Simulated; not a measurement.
# Cu2O6V2, BLYP: a self-consistent calculation at fixed positions

Program: an electronic-structure code (development build), plane waves with its own PAW datasets. The cell is strained, with displaced atoms. It was generated, and needn't be a real material.

## Input

Lengths are in Å, energies in eV and positions fractional. Keys for the starting density, mixing and convergence are left out.

```yaml
crystal:
  lattice:
    - [2.524833, 4.403198, 0.008768]
    - [-2.587852, 4.439581, -0.009786]
    - [0.038547, -2.948148, 4.828138]
  atoms:
    - { symbol: Cu, position: [0.130982, 0.129711, 0.457384] }
    - { symbol: Cu, position: [0.829306, 0.864886, 0.576997] }
    - { symbol: O, position: [0.475651, 0.691024, 0.234417] }
    - { symbol: O, position: [0.046917, 0.458209, 0.21248] }
    - { symbol: O, position: [0.73634, 0.073445, 0.226582] }
    - { symbol: O, position: [0.565113, 0.265551, 0.749099] }
    - { symbol: O, position: [0.941874, 0.544973, 0.755691] }
    - { symbol: O, position: [0.297853, 0.907006, 0.784428] }
    - { symbol: V, position: [0.356154, 0.356631, 0.029393] }
    - { symbol: V, position: [0.673976, 0.618729, 0.949706] }
kpoints:
  mp_grid: { grid: [4, 4, 4], shift: [0.0, 0.0, 0.5] }
magnetization:
  spin_polarized: false
scf:
  occupations: { method: fermi_dirac, width: 0.0227 }
  lower_state_search: "off"
hamiltonian:
  pseudopotentials: { kind: paw }
  xc: blyp
basis:
  ecutwfc: 420
```

## Result

- Free energy: -22524.6126 eV per cell, -2252.4613 eV per atom (its zero depends on the PAW datasets)
- Energy extrapolated to zero smearing: -22524.6125 eV per cell
- Valence electrons: 100
- k-points at the start of the run: 32
- Spin: not polarised

Electrons near each atom are the smooth valence density's integral over a sphere (radii in Å: Cu 1.40, O 0.95, V 1.40). The spheres may overlap, only waves up to 11 Å⁻¹ are summed, and the values aren't ionic charges.

| Atom | Electrons |
|---|---|
| Cu 1 | 18.50 |
| Cu 2 | 18.62 |
| O 3 | 5.68 |
| O 4 | 5.64 |
| O 5 | 5.62 |
| O 6 | 5.71 |
| O 7 | 5.70 |
| O 8 | 5.64 |
| V 9 | 12.96 |
| V 10 | 13.28 |

Long-wave Fourier components of the smooth valence density, as its integral over the cell times exp(-iG·r), in electrons:

| h k l | d, Å | Re | Im |
|---|---|---|---|
| 0 0 1 | 4.828 | -7.00 | 4.78 |
| 0 1 0 | 4.249 | 5.13 | -0.35 |
| 1 1 -1 | 4.229 | 6.08 | 5.06 |
| 1 0 0 | 4.216 | 6.16 | 5.20 |
| 0 1 -1 | 3.804 | -22.0 | -1.87 |
| 1 1 0 | 3.773 | -12.9 | -1.21 |
| 1 0 -1 | 3.749 | -16.5 | -0.79 |
| 1 0 1 | 2.804 | -31.5 | -1.20 |
| 1 1 -2 | 2.801 | -33.0 | -7.71 |
| 0 1 1 | 2.801 | -36.3 | 1.60 |
| 1 2 -1 | 2.569 | 29.9 | 6.27 |
| 1 -1 0 | 2.556 | 28.5 | 1.11 |
| 2 1 -1 | 2.538 | 26.9 | 8.69 |
| 0 1 -2 | 2.435 | 0.02 | -2.09 |

This state isn't known to be the ground state.
